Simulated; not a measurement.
# F6PdK2, a composed functional: a self-consistent calculation at fixed positions

Program: an electronic-structure code (development build), plane waves with its own PAW datasets. The cell matches entry 1534219 of the Crystallography Open Database, at 1.025 times its volume per atom.

## Input

Lengths are in Å, energies in eV and positions fractional. Keys for the starting density, mixing and convergence are left out.

```yaml
crystal:
  lattice:
    - [5.76420599, 0.0, 0.0]
    - [-2.88210299, 4.99195161, 0.0]
    - [0.0, 0.0, 4.70553601]
  atoms:
    - { symbol: F, position: [0.15, 0.85, 0.24] }
    - { symbol: F, position: [0.15, 0.3, 0.24] }
    - { symbol: F, position: [0.7, 0.85, 0.24] }
    - { symbol: F, position: [0.85, 0.15, 0.76] }
    - { symbol: F, position: [0.3, 0.15, 0.76] }
    - { symbol: F, position: [0.85, 0.7, 0.76] }
    - { symbol: Pd, position: [0.0, 0.0, 0.0] }
    - { symbol: K, position: [0.6667, 0.3333, 0.7] }
    - { symbol: K, position: [0.3333, 0.6667, 0.3] }
kpoints:
  mp_grid: { grid: [4, 4, 4], shift: [0.0, 0.0, 0.0] }
magnetization:
  spin_polarized: false
scf:
  occupations: { method: fermi_dirac, width: 0.1169 }
  lower_state_search: "off"
hamiltonian:
  pseudopotentials: { kind: paw }
  xc:
    exchange: { pbe: { weight: 1.0, kappa: 1.04, mu: 0.2529 } }
    correlation: pbe
basis:
  ecutwfc: 420
```

## Result

- Free energy: -14964.6815 eV per cell, -1662.7424 eV per atom (its zero depends on the PAW datasets)
- Energy extrapolated to zero smearing: -14964.6815 eV per cell
- Valence electrons: 78
- k-points at the start of the run: 24
- Spin: not polarised

Electrons near each atom are the smooth valence density's integral over a sphere (radii in Å: F 0.96, Pd 1.40, K 1.40). The spheres may overlap, only waves up to 11 Å⁻¹ are summed, and the values aren't ionic charges.

| Atom | Electrons |
|---|---|
| F 1 | 6.83 |
| F 2 | 6.83 |
| F 3 | 6.83 |
| F 4 | 6.83 |
| F 5 | 6.83 |
| F 6 | 6.83 |
| Pd 7 | 18.59 |
| K 8 | 9.19 |
| K 9 | 9.19 |

Long-wave Fourier components of the smooth valence density, as its integral over the cell times exp(-iG·r), in electrons:

| h k l | d, Å | Re | Im |
|---|---|---|---|
| 1 0 0 | 4.992 | 19.0 | 0.00 |
| 0 1 0 | 4.992 | 19.0 | 0.00 |
| 1 -1 0 | 4.992 | 19.0 | 0.00 |
| 0 0 1 | 4.705 | 12.6 | 0.00 |
| 1 0 1 | 3.424 | -2.46 | 0.00 |
| 1 0 -1 | 3.424 | 32.1 | 0.00 |
| 0 1 1 | 3.424 | 32.1 | 0.00 |
| 0 1 -1 | 3.424 | -2.46 | 0.00 |
| 1 -1 1 | 3.424 | 32.1 | 0.00 |
| 1 -1 -1 | 3.424 | -2.45 | 0.00 |
| 1 1 0 | 2.882 | 11.1 | 0.00 |
| 2 -1 0 | 2.882 | 11.1 | 0.00 |
| 1 -2 0 | 2.882 | 11.1 | 0.00 |
| 2 0 0 | 2.496 | -8.54 | 0.00 |

This state isn't known to be the ground state.
